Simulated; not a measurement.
# Ni8B2Tl2, PBE: a self-consistent calculation at fixed positions

Program: an electronic-structure code (development build), plane waves with its own PAW datasets. The cell is a known structure type with other elements put in, then strained and with its atoms displaced. It was generated, and needn't be a real material.

## Input

Lengths are in Å, energies in eV and positions fractional. Keys for the starting density, mixing and convergence are left out.

```yaml
crystal:
  lattice:
    - [5.204129, 0.068535, 0.046047]
    - [-2.542712, 4.338659, 0.044565]
    - [0.064322, 0.109018, 6.912474]
  atoms:
    - { symbol: Ni, position: [0.528242, 0.037876, 0.216111] }
    - { symbol: Ni, position: [0.519655, 0.497855, 0.207678] }
    - { symbol: Ni, position: [0.977663, 0.502067, 0.197661] }
    - { symbol: Ni, position: [0.023622, 0.524706, 0.790849] }
    - { symbol: Ni, position: [0.550958, 0.530893, 0.788759] }
    - { symbol: Ni, position: [0.515432, 0.998126, 0.780276] }
    - { symbol: Ni, position: [0.333331, 0.660892, 0.517967] }
    - { symbol: Ni, position: [0.666877, 0.335062, 0.518627] }
    - { symbol: B, position: [0.346684, 0.656644, 0.022808] }
    - { symbol: B, position: [0.685677, 0.334875, 0.010302] }
    - { symbol: Tl, position: [0.994089, 0.980799, 0.483625] }
    - { symbol: Tl, position: [0.999767, 0.002579, 0.99724] }
kpoints:
  mp_grid: { grid: [4, 4, 3], shift: [0.0, 0.5, 0.0] }
magnetization:
  spin_polarized: false
scf:
  occupations: { method: fermi_dirac }
  lower_state_search: "off"
hamiltonian:
  pseudopotentials: { kind: paw }
  xc: pbe
basis:
  ecutwfc: 420
```

## Result

- Free energy: -69915.8021 eV per cell, -5826.3168 eV per atom (its zero depends on the PAW datasets)
- Energy extrapolated to zero smearing: -69915.6336 eV per cell
- Valence electrons: 176
- k-points at the start of the run: 24
- Spin: not polarised

Electrons near each atom are the smooth valence density's integral over a sphere (radii in Å: Ni 1.38, B 1.15, Tl 1.40). The spheres may overlap, only waves up to 11 Å⁻¹ are summed, and the values aren't ionic charges.

| Atom | Electrons |
|---|---|
| Ni 1 | 18.01 |
| Ni 2 | 18.04 |
| Ni 3 | 18.03 |
| Ni 4 | 17.84 |
| Ni 5 | 17.89 |
| Ni 6 | 17.87 |
| Ni 7 | 17.56 |
| Ni 8 | 17.66 |
| B 9 | 2.88 |
| B 10 | 3.21 |
| Tl 11 | 11.26 |
| Tl 12 | 11.27 |

Long-wave Fourier components of the smooth valence density, as its integral over the cell times exp(-iG·r), in electrons:

| h k l | d, Å | Re | Im |
|---|---|---|---|
| 0 0 1 | 6.909 | -3.41 | 2.94 |
| 1 0 0 | 4.523 | -29.3 | 11.7 |
| 1 -1 0 | 4.419 | -29.5 | -6.05 |
| 0 1 0 | 4.370 | -31.0 | 2.59 |
| 1 0 1 | 3.840 | 10.8 | 0.84 |
| 0 1 1 | 3.746 | -4.92 | -2.22 |
| 1 0 -1 | 3.731 | 6.00 | 4.09 |
| 1 -1 -1 | 3.724 | 10.1 | 1.78 |
| 1 -1 1 | 3.722 | 0.91 | -3.37 |
| 0 1 -1 | 3.643 | 11.8 | 1.31 |
| 0 0 2 | 3.455 | -28.8 | -8.40 |
| 1 0 2 | 2.788 | 24.6 | -3.21 |
| 0 1 2 | 2.752 | 14.7 | 5.89 |
| 1 -1 -2 | 2.723 | 23.6 | -2.21 |

This state isn't known to be the ground state.
